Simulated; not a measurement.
# K3GaF6, r2SCAN: a self-consistent calculation at fixed positions

Program: an electronic-structure code (development build), plane waves with its own PAW datasets. The cell is strained, with displaced atoms. It was generated, and needn't be a real material.

## Input

Lengths are in Å, energies in eV and positions fractional. Keys for the starting density, mixing and convergence are left out.

```yaml
crystal:
  lattice:
    - [0.12368, 4.295387, 4.26403]
    - [4.343059, 0.093991, 4.293718]
    - [4.391288, 4.373304, 0.045763]
  atoms:
    - { symbol: K, position: [0.246025, 0.249146, 0.237239] }
    - { symbol: K, position: [0.754326, 0.764561, 0.754645] }
    - { symbol: K, position: [0.017673, 0.006236, 0.980398] }
    - { symbol: Ga, position: [0.472909, 0.506359, 0.534697] }
    - { symbol: F, position: [0.726018, 0.281416, 0.302143] }
    - { symbol: F, position: [0.290767, 0.718134, 0.299938] }
    - { symbol: F, position: [0.28495, 0.742015, 0.703129] }
    - { symbol: F, position: [0.703448, 0.259353, 0.742253] }
    - { symbol: F, position: [0.295115, 0.2795, 0.702409] }
    - { symbol: F, position: [0.691881, 0.714307, 0.307474] }
kpoints:
  mp_grid: { grid: [4, 4, 4], shift: [0.0, 0.5, 0.5] }
magnetization:
  spin_polarized: false
scf:
  occupations: { method: cold, width: 0.0169 }
  lower_state_search: "off"
hamiltonian:
  pseudopotentials: { kind: paw }
  xc: r2scan
total_charge: -2
basis:
  ecutwfc: 500
```

## Result

- Free energy: -13268.6952 eV per cell, -1326.8695 eV per atom (its zero depends on the PAW datasets)
- Energy extrapolated to zero smearing: -13268.6952 eV per cell
- Valence electrons: 84
- k-points at the start of the run: 32
- Spin: not polarised

Electrons near each atom are the smooth valence density's integral over a sphere (radii in Å: K 1.40, Ga 1.40, F 0.96). The spheres may overlap, only waves up to 11 Å⁻¹ are summed, and the values aren't ionic charges.

| Atom | Electrons |
|---|---|
| K 1 | 7.92 |
| K 2 | 7.92 |
| K 3 | 8.05 |
| Ga 4 | 14.53 |
| F 5 | 6.78 |
| F 6 | 6.83 |
| F 7 | 6.86 |
| F 8 | 6.80 |
| F 9 | 6.86 |
| F 10 | 6.82 |

Long-wave Fourier components of the smooth valence density, as its integral over the cell times exp(-iG·r), in electrons:

| h k l | d, Å | Re | Im |
|---|---|---|---|
| 1 1 1 | 5.046 | -15.6 | 1.30 |
| 0 0 1 | 4.974 | -13.4 | 3.69 |
| 0 1 0 | 4.902 | -9.28 | 0.07 |
| 1 0 0 | 4.856 | -13.4 | -2.69 |
| 0 1 1 | 4.302 | 17.3 | -1.77 |
| 1 0 1 | 4.285 | 17.9 | 0.03 |
| 1 1 0 | 4.255 | 17.9 | 0.05 |
| 1 1 2 | 3.099 | 16.0 | 0.87 |
| 1 2 1 | 3.052 | 14.5 | -0.26 |
| 2 1 1 | 3.024 | 16.1 | -2.35 |
| 0 1 -1 | 3.014 | 14.8 | -3.13 |
| 1 0 -1 | 2.999 | 15.6 | 3.13 |
| 1 -1 0 | 2.977 | 13.9 | 2.29 |
| 1 2 2 | 2.633 | 0.41 | 2.06 |

This state isn't known to be the ground state.
